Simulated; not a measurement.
# Al4As3, a composed functional: a self-consistent calculation at fixed positions

Program: an electronic-structure code (development build), plane waves with its own PAW datasets. The cell is a known structure type with other elements put in, then strained and with its atoms displaced. It was generated, and needn't be a real material.

## Input

Lengths are in Å, energies in eV and positions fractional. Keys for the starting density, mixing and convergence are left out.

```yaml
crystal:
  lattice:
    - [3.864252, -0.010584, 0.005287]
    - [-1.941292, 3.337416, -0.00017]
    - [-1.921957, 1.123144, 9.737746]
  atoms:
    - { symbol: Al, position: [0.135902, 0.869782, 0.390426] }
    - { symbol: Al, position: [0.924353, 0.117163, 0.622719] }
    - { symbol: As, position: [0.241347, 0.79915, 0.645922] }
    - { symbol: As, position: [0.787301, 0.206522, 0.333285] }
    - { symbol: Al, position: [0.31926, 0.719063, 0.90136] }
    - { symbol: Al, position: [0.655835, 0.199892, 0.125424] }
    - { symbol: As, position: [0.950424, 0.937313, 0.997746] }
kpoints:
  mp_grid: { grid: [5, 5, 2], shift: [0.5, 0.0, 0.5] }
magnetization:
  spin_polarized: false
scf:
  occupations: { method: fermi_dirac }
  lower_state_search: "off"
hamiltonian:
  pseudopotentials: { kind: paw }
  xc:
    exchange: { pbe: { weight: 1.0, kappa: 1.269, mu: 0.2046 } }
    correlation: pbe
basis:
  ecutwfc: 420
```

## Result

- Free energy: -16702.4374 eV per cell, -2386.0625 eV per atom (its zero depends on the PAW datasets)
- Energy extrapolated to zero smearing: -16702.3729 eV per cell
- Valence electrons: 57
- k-points at the start of the run: 25
- Spin: not polarised

Electrons near each atom are the smooth valence density's integral over a sphere (radii in Å: Al 1.40, As 1.40). The spheres may overlap, only waves up to 11 Å⁻¹ are summed, and the values aren't ionic charges.

| Atom | Electrons |
|---|---|
| Al 1 | 2.59 |
| Al 2 | 2.68 |
| As 3 | 14.74 |
| As 4 | 14.81 |
| Al 5 | 2.42 |
| Al 6 | 2.61 |
| As 7 | 14.52 |

Long-wave Fourier components of the smooth valence density, as its integral over the cell times exp(-iG·r), in electrons:

| h k l | d, Å | Re | Im |
|---|---|---|---|
| 0 0 1 | 9.739 | -1.44 | -1.01 |
| 0 0 2 | 4.870 | 3.92 | -1.01 |
| 1 -1 -1 | 3.328 | 14.1 | -1.59 |
| 1 0 0 | 3.315 | 13.7 | 2.77 |
| 0 1 0 | 3.310 | 17.2 | 4.07 |
| 1 -1 0 | 3.267 | -9.71 | 0.69 |
| 0 1 1 | 3.250 | -11.5 | 3.12 |
| 1 0 -1 | 3.249 | -10.4 | 5.94 |
| 0 0 3 | 3.247 | 31.1 | 4.63 |
| 1 -1 -2 | 3.044 | 24.2 | -4.02 |
| 1 0 1 | 3.037 | 24.0 | 3.18 |
| 0 1 -1 | 3.030 | 22.0 | 2.84 |
| 1 -1 1 | 2.909 | 25.4 | -0.32 |
| 0 1 2 | 2.896 | 22.9 | 5.80 |

This state isn't known to be the ground state.
